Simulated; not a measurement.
# Pt4Zr4P4, r2SCAN: a self-consistent calculation at fixed positions

Program: an electronic-structure code (development build), plane waves with its own PAW datasets. The cell is a known structure type with other elements put in, at an estimated volume, with no exact symmetry. It was generated, and needn't be a real material.

## Input

Lengths are in Å, energies in eV and positions fractional. Keys for the starting density, mixing and convergence are left out.

```yaml
crystal:
  lattice:
    - [6.54391336, 0.0279218, 0.07726746]
    - [0.01667003, 3.92445578, -0.01008112]
    - [0.08895032, -0.01943749, 7.60591773]
  atoms:
    - { symbol: Pt, position: [0.134944, 0.236293, 0.060301] }
    - { symbol: Pt, position: [0.365197, 0.747651, 0.565971] }
    - { symbol: Pt, position: [0.636144, 0.242539, 0.428794] }
    - { symbol: Pt, position: [0.866915, 0.748725, 0.937428] }
    - { symbol: Zr, position: [0.018732, 0.256163, 0.685265] }
    - { symbol: Zr, position: [0.470168, 0.746315, 0.18928] }
    - { symbol: Zr, position: [0.534502, 0.247572, 0.810584] }
    - { symbol: Zr, position: [0.97568, 0.747853, 0.322417] }
    - { symbol: P, position: [0.251062, 0.257242, 0.373663] }
    - { symbol: P, position: [0.235425, 0.734588, 0.879633] }
    - { symbol: P, position: [0.749611, 0.249651, 0.12864] }
    - { symbol: P, position: [0.747027, 0.751939, 0.619205] }
kpoints:
  mp_grid: { grid: [3, 5, 3], shift: [0.5, 0.0, 0.5] }
magnetization:
  spin_polarized: false
scf:
  occupations: { method: fermi_dirac }
  lower_state_search: "off"
hamiltonian:
  pseudopotentials: { kind: paw }
  xc: r2scan
basis:
  ecutwfc: 500
```

## Result

- Free energy: -69977.1758 eV per cell, -5831.4313 eV per atom (its zero depends on the PAW datasets)
- Energy extrapolated to zero smearing: -69977.0422 eV per cell
- Valence electrons: 140
- k-points at the start of the run: 23
- Spin: not polarised

Electrons near each atom are the smooth valence density's integral over a sphere (radii in Å: Pt 1.40, Zr 1.40, P 1.39). The spheres may overlap, only waves up to 11 Å⁻¹ are summed, and the values aren't ionic charges.

| Atom | Electrons |
|---|---|
| Pt 1 | 17.29 |
| Pt 2 | 17.24 |
| Pt 3 | 17.31 |
| Pt 4 | 17.28 |
| Zr 5 | 10.08 |
| Zr 6 | 10.07 |
| Zr 7 | 10.02 |
| Zr 8 | 10.08 |
| P 9 | 4.95 |
| P 10 | 5.01 |
| P 11 | 4.99 |
| P 12 | 4.98 |

Long-wave Fourier components of the smooth valence density, as its integral over the cell times exp(-iG·r), in electrons:

| h k l | d, Å | Re | Im |
|---|---|---|---|
| 0 0 1 | 7.604 | -0.45 | -0.35 |
| 1 0 0 | 6.542 | 0.72 | 0.62 |
| 1 0 1 | 5.018 | 22.2 | 0.50 |
| 1 0 -1 | 4.903 | 22.4 | -1.29 |
| 0 1 0 | 3.924 | 0.63 | 0.07 |
| 0 0 2 | 3.802 | 15.2 | 1.29 |
| 0 1 -1 | 3.495 | 1.20 | 0.23 |
| 0 1 1 | 3.480 | -0.10 | -1.26 |
| 1 1 0 | 3.378 | 1.10 | 0.29 |
| 1 -1 0 | 3.353 | -0.99 | -0.02 |
| 1 0 2 | 3.321 | -18.5 | -0.28 |
| 2 0 0 | 3.271 | 10.3 | -0.28 |
| 1 0 -2 | 3.254 | 22.4 | -1.51 |
| 1 1 1 | 3.096 | -22.8 | -1.50 |

This state isn't known to be the ground state.
